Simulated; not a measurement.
# Co2Hf4, r2SCAN +U: a self-consistent calculation at fixed positions

Program: an electronic-structure code (development build), plane waves with its own PAW datasets. The cell is a known structure type with other elements put in, at an estimated volume. It was generated, and needn't be a real material.

## Input

Lengths are in Å, energies in eV and positions fractional. Keys for the starting density, mixing and convergence are left out.

```yaml
crystal:
  lattice:
    - [0.0, 0.0, 5.080591]
    - [3.210158, -3.210158, 2.540295]
    - [3.210158, 3.210158, -2.540295]
  atoms:
    - { symbol: Co, position: [0.25, 0.0, 0.0] }
    - { symbol: Co, position: [0.75, 0.0, 0.0] }
    - { symbol: Hf, position: [0.66, 0.5, 0.82] }
    - { symbol: Hf, position: [0.16, 0.18, 0.5] }
    - { symbol: Hf, position: [0.34, 0.5, 0.18] }
    - { symbol: Hf, position: [0.84, 0.82, 0.5] }
kpoints:
  mp_grid: { grid: [5, 4, 4], shift: [0.0, 0.0, 0.0] }
magnetization:
  spin_polarized: false
scf:
  occupations: { method: fermi_dirac, width: 0.0253 }
  lower_state_search: "off"
hamiltonian:
  pseudopotentials: { kind: paw }
  xc: r2scan
  hubbard:
    projectors: all-electron-ortho-atomic
    sites: [{ species: Co, l: d, u_eff: 2.87 }]
basis:
  ecutwfc: 500
```

## Result

- Free energy: -73191.5473 eV per cell, -12198.5912 eV per atom (its zero depends on the PAW datasets)
- Energy extrapolated to zero smearing: -73191.5370 eV per cell
- Valence electrons: 138
- k-points at the start of the run: 27
- Spin: not polarised

Electrons near each atom are the smooth valence density's integral over a sphere (radii in Å: Co 1.39, Hf 1.40). The spheres may overlap, only waves up to 11 Å⁻¹ are summed, and the values aren't ionic charges.

| Atom | Electrons |
|---|---|
| Co 1 | 17.06 |
| Co 2 | 17.06 |
| Hf 3 | 24.04 |
| Hf 4 | 24.04 |
| Hf 5 | 24.04 |
| Hf 6 | 24.04 |

Eigenvalues of the Hubbard occupation matrices (for one spin):

- Co 1 3d: 0.70 0.79 0.79 0.87 0.87
- Co 2 3d: 0.70 0.79 0.79 0.87 0.87

Long-wave Fourier components of the smooth valence density, as the integral over the cell of the density times exp(-iG·r), in electrons:

| h k l | d, Å | Re | Im |
|---|---|---|---|
| 0 0 1 | 4.540 | 5.09 | 0.00 |
| 0 1 0 | 4.540 | 5.09 | 0.00 |
| 0 1 1 | 3.210 | -4.60 | 0.00 |
| 0 1 -1 | 3.210 | -4.60 | 0.00 |
| 2 1 -1 | 2.540 | 38.3 | 0.00 |
| 1 0 1 | 2.500 | -46.3 | 0.00 |
| 1 0 -2 | 2.500 | 46.3 | 0.00 |
| 1 1 1 | 2.500 | 46.3 | 0.00 |
| 1 1 -2 | 2.500 | -46.3 | 0.00 |
| 1 2 0 | 2.500 | -46.3 | 0.00 |
| 1 -1 0 | 2.500 | 46.3 | 0.00 |
| 1 -1 -1 | 2.500 | -46.3 | 0.00 |
| 1 2 -1 | 2.500 | 46.3 | 0.00 |
| 0 0 2 | 2.270 | 31.2 | 0.00 |

This state isn't known to be the ground state. Spin polarisation was switched off, and a magnetic state may lie much lower.
